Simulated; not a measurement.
# Sr12O11, r2SCAN: a self-consistent calculation at fixed positions

Program: an electronic-structure code (development build), plane waves with its own PAW datasets. The cell is a crystal's, with a point defect. It was generated, and needn't be a real material.

## Input

Lengths are in Å, energies in eV and positions fractional. Keys for the starting density, mixing and convergence are left out.

```yaml
crystal:
  lattice:
    - [0.0, 5.20262208, 5.20262208]
    - [5.20262208, 0.0, 5.20262208]
    - [7.80393312, 7.80393312, 0.0]
  atoms:
    - { symbol: Sr, position: [0.0, 0.0, 0.0] }
    - { symbol: Sr, position: [0.0, 0.0, 0.333333333] }
    - { symbol: Sr, position: [0.0, 0.0, 0.666666667], spin: 0.1667 }
    - { symbol: Sr, position: [0.0, 0.5, 0.0], spin: 0.1667 }
    - { symbol: Sr, position: [0.0, 0.5, 0.333333333] }
    - { symbol: Sr, position: [0.0, 0.5, 0.666666667], spin: 0.1667 }
    - { symbol: Sr, position: [0.5, 0.0, 0.0], spin: 0.1667 }
    - { symbol: Sr, position: [0.5, 0.0, 0.333333333] }
    - { symbol: Sr, position: [0.5, 0.0, 0.666666667], spin: 0.1667 }
    - { symbol: Sr, position: [0.5, 0.5, 0.0], spin: 0.1667 }
    - { symbol: Sr, position: [0.5, 0.5, 0.333333333] }
    - { symbol: Sr, position: [0.5, 0.5, 0.666666667] }
    - { symbol: O, position: [0.25, 0.25, 0.166666667] }
    - { symbol: O, position: [0.25, 0.25, 0.5] }
    - { symbol: O, position: [0.25, 0.25, 0.833333333] }
    - { symbol: O, position: [0.25, 0.75, 0.166666667] }
    - { symbol: O, position: [0.25, 0.75, 0.5] }
    - { symbol: O, position: [0.25, 0.75, 0.833333333] }
    - { symbol: O, position: [0.75, 0.25, 0.166666667] }
    - { symbol: O, position: [0.75, 0.25, 0.5] }
    - { symbol: O, position: [0.75, 0.25, 0.833333333] }
    - { symbol: O, position: [0.75, 0.75, 0.166666667] }
    - { symbol: O, position: [0.75, 0.75, 0.5] }
kpoints:
  mp_grid: { grid: [3, 3, 2], shift: [0.5, 0.5, 0.5] }
magnetization:
  spin_polarized: true
scf:
  occupations: { method: fermi_dirac }
hamiltonian:
  pseudopotentials: { kind: paw }
  xc: r2scan
basis:
  ecutwfc: 500
total_charge: 1
```

## Result

- Free energy: -48961.7229 eV per cell, -2128.7706 eV per atom (its zero depends on the PAW datasets)
- Energy extrapolated to zero smearing: -48961.7227 eV per cell
- Valence electrons: 185
- k-points at the start of the run: 6
- Spin: collinear
- Total spin moment of the cell: about 1.0 μB

Electrons near each atom are the smooth valence density's integral over a sphere (radii in Å: Sr 1.40, O 0.95). The spheres may overlap, only waves up to 11 Å⁻¹ are summed, and the values aren't ionic charges. The spin moments are the program's own, from other spheres that don't overlap.

| Atom | Electrons | Spin moment, μB |
|---|---|---|
| Sr 1 | 8.10 | 0.00 |
| Sr 2 | 8.09 | 0.00 |
| Sr 3 | 8.09 | 0.02 |
| Sr 4 | 8.09 | 0.02 |
| Sr 5 | 8.09 | 0.00 |
| Sr 6 | 8.09 | 0.02 |
| Sr 7 | 8.09 | 0.02 |
| Sr 8 | 8.09 | 0.00 |
| Sr 9 | 8.09 | 0.02 |
| Sr 10 | 8.09 | 0.02 |
| Sr 11 | 8.09 | 0.00 |
| Sr 12 | 8.10 | 0.00 |
| O 13 | 5.63 | 0.02 |
| O 14 | 5.63 | 0.02 |
| O 15 | 5.64 | 0.01 |
| O 16 | 5.64 | 0.00 |
| O 17 | 5.64 | 0.00 |
| O 18 | 5.64 | 0.01 |
| O 19 | 5.64 | 0.00 |
| O 20 | 5.64 | 0.00 |
| O 21 | 5.64 | 0.01 |
| O 22 | 5.64 | 0.00 |
| O 23 | 5.64 | 0.00 |

Long-wave Fourier components of the smooth valence density, as its integral over the cell times exp(-iG·r), in electrons:

| h k l | d, Å | Re | Im |
|---|---|---|---|
| 0 0 1 | 9.011 | -3.03 | -5.26 |
| 1 1 1 | 6.372 | 2.95 | 5.10 |
| 0 1 1 | 6.008 | 5.11 | -2.95 |
| 1 0 1 | 6.008 | 5.11 | -2.95 |
| 0 1 0 | 6.008 | 0.00 | -5.83 |
| 1 0 0 | 6.008 | 0.00 | -5.83 |
| 1 1 0 | 5.203 | 5.82 | 0.00 |
| 1 1 2 | 5.203 | -2.85 | 4.94 |
| 0 0 2 | 4.506 | 2.77 | -4.79 |
| 0 1 2 | 4.371 | 4.83 | 2.79 |
| 0 1 -1 | 4.371 | -4.73 | -2.73 |
| 1 0 2 | 4.371 | 4.83 | 2.79 |
| 1 0 -1 | 4.371 | -4.73 | -2.73 |
| 1 1 -1 | 3.679 | 2.59 | -4.48 |

This state isn't known to be the ground state.
